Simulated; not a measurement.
# Li2N2O6, a composed functional: a self-consistent calculation at fixed positions

Program: an electronic-structure code (development build), plane waves with its own PAW datasets. The cell is strained, with displaced atoms. It was generated, and needn't be a real material.

## Input

Lengths are in Å, energies in eV and positions fractional. Keys for the starting density, mixing and convergence are left out.

```yaml
crystal:
  lattice:
    - [1.903125, -4.356449, -0.002204]
    - [0.017567, 2.616833, -3.99763]
    - [5.786738, 0.020545, -0.012341]
  atoms:
    - { symbol: Li, position: [0.041797, 0.049651, 0.986722] }
    - { symbol: Li, position: [0.006505, 0.533159, 0.485635] }
    - { symbol: "N", position: [0.51713, 0.806795, 0.736232] }
    - { symbol: "N", position: [0.561611, 0.319071, 0.239459] }
    - { symbol: O, position: [0.993572, 0.782659, 0.728722] }
    - { symbol: O, position: [0.474694, 0.182872, 0.746642] }
    - { symbol: O, position: [0.977891, 0.276979, 0.774169] }
    - { symbol: O, position: [0.053219, 0.223277, 0.245051] }
    - { symbol: O, position: [0.496595, 0.759682, 0.243387] }
    - { symbol: O, position: [0.98946, 0.74925, 0.282628] }
kpoints:
  mp_grid: { grid: [5, 5, 4], shift: [0.5, 0.0, 0.0] }
magnetization:
  spin_polarized: false
scf:
  occupations: { method: fermi_dirac }
  lower_state_search: "off"
hamiltonian:
  pseudopotentials: { kind: paw }
  xc: { exchange: { b88: 0.42, slater: 0.58 }, correlation: pbesol }
basis:
  ecutwfc: 420
```

## Result

- Free energy: -4469.2677 eV per cell, -446.9268 eV per atom (its zero depends on the PAW datasets)
- Energy extrapolated to zero smearing: -4469.0947 eV per cell
- Valence electrons: 52
- k-points at the start of the run: 51
- Spin: not polarised

Electrons near each atom are the smooth valence density's integral over a sphere (radii in Å: Li 1.40, N 1.02, O 0.95). The spheres may overlap, only waves up to 11 Å⁻¹ are summed, and the values aren't ionic charges.

| Atom | Electrons |
|---|---|
| Li 1 | 5.25 |
| Li 2 | 5.30 |
| N 3 | 3.94 |
| N 4 | 3.90 |
| O 5 | 5.19 |
| O 6 | 5.23 |
| O 7 | 5.19 |
| O 8 | 5.20 |
| O 9 | 5.18 |
| O 10 | 5.23 |

Long-wave Fourier components of the smooth valence density, as its integral over the cell times exp(-iG·r), in electrons:

| h k l | d, Å | Re | Im |
|---|---|---|---|
| 0 0 1 | 5.130 | -0.79 | -0.04 |
| 1 -1 0 | 3.999 | -0.02 | -0.87 |
| 0 1 0 | 3.997 | 2.97 | 0.38 |
| 1 0 1 | 3.964 | -1.33 | -0.36 |
| 1 0 0 | 3.650 | 6.72 | -0.19 |
| 0 1 1 | 3.643 | 6.32 | 0.34 |
| 1 -1 1 | 3.618 | 5.90 | -1.71 |
| 1 -1 -1 | 2.832 | 1.48 | 5.93 |
| 0 1 -1 | 2.818 | 0.63 | -6.57 |
| 1 0 2 | 2.793 | 1.65 | 2.67 |
| 0 0 2 | 2.565 | -23.1 | 0.76 |
| 1 0 -1 | 2.481 | -0.23 | -0.39 |
| 0 1 2 | 2.469 | -1.64 | -0.84 |
| 1 -1 2 | 2.453 | -0.04 | -0.43 |

This state isn't known to be the ground state.
